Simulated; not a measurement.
# Pd2Sc2F4, PBE: a self-consistent calculation at fixed positions

Program: an electronic-structure code (development build), plane waves with its own PAW datasets. The cell is a known structure type with other elements put in, at an estimated volume. It was generated, and needn't be a real material.

## Input

Lengths are in Å, energies in eV and positions fractional. Keys for the starting density, mixing and convergence are left out.

```yaml
crystal:
  lattice:
    - [1.622535, 2.810312, 0.0]
    - [-1.622535, 2.810312, 0.0]
    - [0.0, 0.0, 12.370663]
  atoms:
    - { symbol: Pd, position: [0.3333, 0.3334, 0.25] }
    - { symbol: Pd, position: [0.6666, 0.6667, 0.75] }
    - { symbol: Sc, position: [0.0, 0.0, 0.0] }
    - { symbol: Sc, position: [0.0, 0.0, 0.5] }
    - { symbol: F, position: [0.3333, 0.3334, 0.0808] }
    - { symbol: F, position: [0.6666, 0.6667, 0.5808] }
    - { symbol: F, position: [0.3333, 0.3334, 0.4192] }
    - { symbol: F, position: [0.6667, 0.6667, 0.9192] }
kpoints:
  mp_grid: { grid: [6, 6, 2], shift: [0.0, 0.0, 0.0] }
magnetization:
  spin_polarized: false
scf:
  occupations: { method: fermi_dirac }
  lower_state_search: "off"
hamiltonian:
  pseudopotentials: { kind: paw }
  xc: pbe
basis:
  ecutwfc: 420
```

## Result

- Free energy: -21453.3052 eV per cell, -2681.6632 eV per atom (its zero depends on the PAW datasets)
- Energy extrapolated to zero smearing: -21453.1895 eV per cell
- Valence electrons: 86
- k-points at the start of the run: 40
- Spin: not polarised

Electrons near each atom are the smooth valence density's integral over a sphere (radii in Å: Pd 1.40, Sc 1.40, F 0.96). The spheres may overlap, only waves up to 11 Å⁻¹ are summed, and the values aren't ionic charges.

| Atom | Electrons |
|---|---|
| Pd 1 | 17.18 |
| Pd 2 | 17.18 |
| Sc 3 | 9.98 |
| Sc 4 | 9.98 |
| F 5 | 6.79 |
| F 6 | 6.79 |
| F 7 | 6.79 |
| F 8 | 6.79 |

Long-wave Fourier components of the smooth valence density, as its integral over the cell times exp(-iG·r), in electrons:

| h k l | d, Å | Re | Im |
|---|---|---|---|
| 0 0 2 | 6.185 | -0.08 | 0.00 |
| 0 0 4 | 3.093 | 27.8 | 0.00 |
| 0 1 0 | 2.810 | -9.45 | 0.01 |
| 1 0 0 | 2.810 | -9.45 | -0.01 |
| 1 1 0 | 2.810 | -9.44 | 0.00 |
| 0 1 1 | 2.740 | -27.3 | 0.01 |
| 0 1 -1 | 2.740 | 27.3 | -0.01 |
| 1 0 1 | 2.740 | -27.3 | -0.01 |
| 1 0 -1 | 2.740 | 27.3 | 0.01 |
| 1 1 1 | 2.740 | 27.3 | 0.00 |
| 1 1 -1 | 2.740 | -27.3 | 0.00 |
| 0 1 2 | 2.559 | 15.9 | 0.00 |
| 0 1 -2 | 2.559 | 15.9 | 0.00 |
| 1 0 2 | 2.559 | 15.9 | 0.00 |

This state isn't known to be the ground state.
